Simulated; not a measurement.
# LiAs, r2SCAN: a self-consistent calculation at fixed positions

Program: an electronic-structure code (development build), plane waves with its own PAW datasets. The cell is a known structure type with other elements put in, then strained and with its atoms displaced. It was generated, and needn't be a real material.

## Input

Lengths are in Å, energies in eV and positions fractional. Keys for the starting density, mixing and convergence are left out.

```yaml
crystal:
  lattice:
    - [-0.034435, 2.55497, 2.629069]
    - [2.568982, -0.008601, 2.603235]
    - [2.617914, 2.578067, -0.057532]
  atoms:
    - { symbol: Li, position: [0.499735, 0.50255, 0.512914] }
    - { symbol: As, position: [0.995857, 0.99672, 0.996252] }
kpoints:
  mp_grid: { grid: [6, 6, 6], shift: [0.5, 0.5, 0.0] }
magnetization:
  spin_polarized: false
scf:
  occupations: { method: cold, width: 0.0134 }
  lower_state_search: "off"
hamiltonian:
  pseudopotentials: { kind: paw }
  xc: r2scan
basis:
  ecutwfc: 500
```

## Result

- Free energy: -5069.6362 eV per cell, -2534.8181 eV per atom (its zero depends on the PAW datasets)
- Energy extrapolated to zero smearing: -5069.6362 eV per cell
- Valence electrons: 18
- k-points at the start of the run: 108
- Spin: not polarised

Electrons near each atom are the smooth valence density's integral over a sphere (radii in Å: Li 1.40, As 1.40). The spheres may overlap, only waves up to 11 Å⁻¹ are summed, and the values aren't ionic charges.

| Atom | Electrons |
|---|---|
| Li 1 | 2.94 |
| As 2 | 13.80 |

Long-wave Fourier components of the smooth valence density, as the integral over the cell of the density times exp(-iG·r), in electrons:

| h k l | d, Å | Re | Im |
|---|---|---|---|
| 0 0 1 | 3.061 | 8.27 | 0.40 |
| 1 0 0 | 3.025 | 8.20 | 0.26 |
| 0 1 0 | 2.986 | 8.13 | 0.24 |
| 1 1 1 | 2.974 | 8.10 | 0.88 |
| 1 1 0 | 2.644 | 10.8 | 0.40 |
| 0 1 1 | 2.610 | 10.7 | 0.23 |
| 1 0 1 | 2.571 | 10.6 | 0.31 |
| 1 0 -1 | 1.887 | 8.14 | 0.14 |
| 0 1 -1 | 1.854 | 8.01 | 0.07 |
| 1 1 2 | 1.836 | 7.89 | 0.36 |
| 2 1 1 | 1.832 | 7.89 | 0.49 |
| 1 2 1 | 1.829 | 7.88 | 0.43 |
| 1 -1 0 | 1.827 | 7.90 | 0.06 |
| 1 1 -1 | 1.609 | 4.28 | 0.04 |

This state isn't known to be the ground state.
